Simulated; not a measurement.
# Rh8B8Ba4C, a composed functional: a self-consistent calculation at fixed positions

Program: an electronic-structure code (development build), plane waves with its own PAW datasets. The cell is a crystal's, with a point defect. It was generated, and needn't be a real material.

## Input

Lengths are in Å, energies in eV and positions fractional. Keys for the starting density, mixing and convergence are left out.

```yaml
crystal:
  lattice:
    - [-1.934857, 2.003784, 5.678398]
    - [7.861932, 0.038476, 0.028987]
    - [0.038476, 7.836941, 0.074743]
  atoms:
    - { symbol: Rh, position: [0.530331, 0.133222, 0.606142] }
    - { symbol: Rh, position: [0.515877, 0.618132, 0.614464] }
    - { symbol: Rh, position: [0.507315, 0.123429, 0.128767] }
    - { symbol: Rh, position: [0.486462, 0.622519, 0.138199] }
    - { symbol: Rh, position: [0.50486, 0.375718, 0.880671] }
    - { symbol: Rh, position: [0.481206, 0.868304, 0.888521] }
    - { symbol: Rh, position: [0.499904, 0.383033, 0.350696] }
    - { symbol: Rh, position: [0.498833, 0.874581, 0.384258] }
    - { symbol: B, position: [0.748517, 0.18206, 0.30599] }
    - { symbol: B, position: [0.758794, 0.706746, 0.3121] }
    - { symbol: B, position: [0.760919, 0.195601, 0.798982] }
    - { symbol: B, position: [0.757829, 0.687898, 0.821263] }
    - { symbol: B, position: [0.245369, 0.302163, 0.197933] }
    - { symbol: B, position: [0.236255, 0.808309, 0.198377] }
    - { symbol: B, position: [0.256996, 0.292502, 0.695886] }
    - { symbol: B, position: [0.243932, 0.801225, 0.699267] }
    - { symbol: Ba, position: [0.99129, 0.001722, 0.006972] }
    - { symbol: Ba, position: [0.999254, 0.509683, 0.008447] }
    - { symbol: Ba, position: [0.991851, 0.987942, 0.493547] }
    - { symbol: Ba, position: [0.005989, 0.503714, 0.500515] }
    - { symbol: C, position: [0.501837, 0.349404, 0.1314] }
kpoints:
  mp_grid: { grid: [3, 3, 3], shift: [0.5, 0.5, 0.0] }
magnetization:
  spin_polarized: false
scf:
  occupations: { method: fermi_dirac }
  lower_state_search: "off"
hamiltonian:
  pseudopotentials: { kind: paw }
  xc: { exchange: { rpbe: 0.54, b88: 0.46 }, correlation: pbe }
total_charge: 1
basis:
  ecutwfc: 420
```

## Result

- Free energy: -76695.0168 eV per cell, -3652.1437 eV per atom (its zero depends on the PAW datasets)
- Energy extrapolated to zero smearing: -76694.8618 eV per cell
- Valence electrons: 203
- k-points at the start of the run: 14
- Spin: not polarised

Electrons near each atom are the smooth valence density's integral over a sphere (radii in Å: Rh 1.40, B 1.15, Ba 1.40, C 1.06). The spheres may overlap, only waves up to 11 Å⁻¹ are summed, and the values aren't ionic charges.

| Atom | Electrons |
|---|---|
| Rh 1 | 16.15 |
| Rh 2 | 16.11 |
| Rh 3 | 16.66 |
| Rh 4 | 16.31 |
| Rh 5 | 16.38 |
| Rh 6 | 16.09 |
| Rh 7 | 16.78 |
| Rh 8 | 16.20 |
| B 9 | 2.45 |
| B 10 | 2.43 |
| B 11 | 2.33 |
| B 12 | 2.32 |
| B 13 | 3.11 |
| B 14 | 2.40 |
| B 15 | 2.32 |
| B 16 | 2.33 |
| Ba 17 | 7.44 |
| Ba 18 | 7.45 |
| Ba 19 | 7.44 |
| Ba 20 | 7.43 |
| C 21 | 4.90 |

Long-wave Fourier components of the smooth valence density, as its integral over the cell times exp(-iG·r), in electrons:

| h k l | d, Å | Re | Im |
|---|---|---|---|
| 0 1 0 | 7.444 | -3.83 | -1.66 |
| 0 0 1 | 7.362 | 1.75 | -9.31 |
| 1 0 0 | 5.666 | -92.0 | 2.86 |
| 0 1 1 | 5.577 | -4.15 | -1.17 |
| 1 0 1 | 5.491 | -3.95 | 2.65 |
| 1 -1 0 | 5.428 | 0.30 | -2.46 |
| 1 -1 1 | 4.981 | 0.08 | -6.35 |
| 0 1 -1 | 4.949 | 0.04 | -3.95 |
| 1 1 1 | 4.012 | 6.54 | -0.20 |
| 1 1 0 | 3.939 | 7.15 | 4.54 |
| 1 -1 -1 | 3.938 | 1.09 | -0.60 |
| 1 0 -1 | 3.892 | 0.70 | -9.70 |
| 1 0 2 | 3.725 | 11.7 | 3.71 |
| 0 2 0 | 3.722 | 7.93 | 2.05 |

This state isn't known to be the ground state.
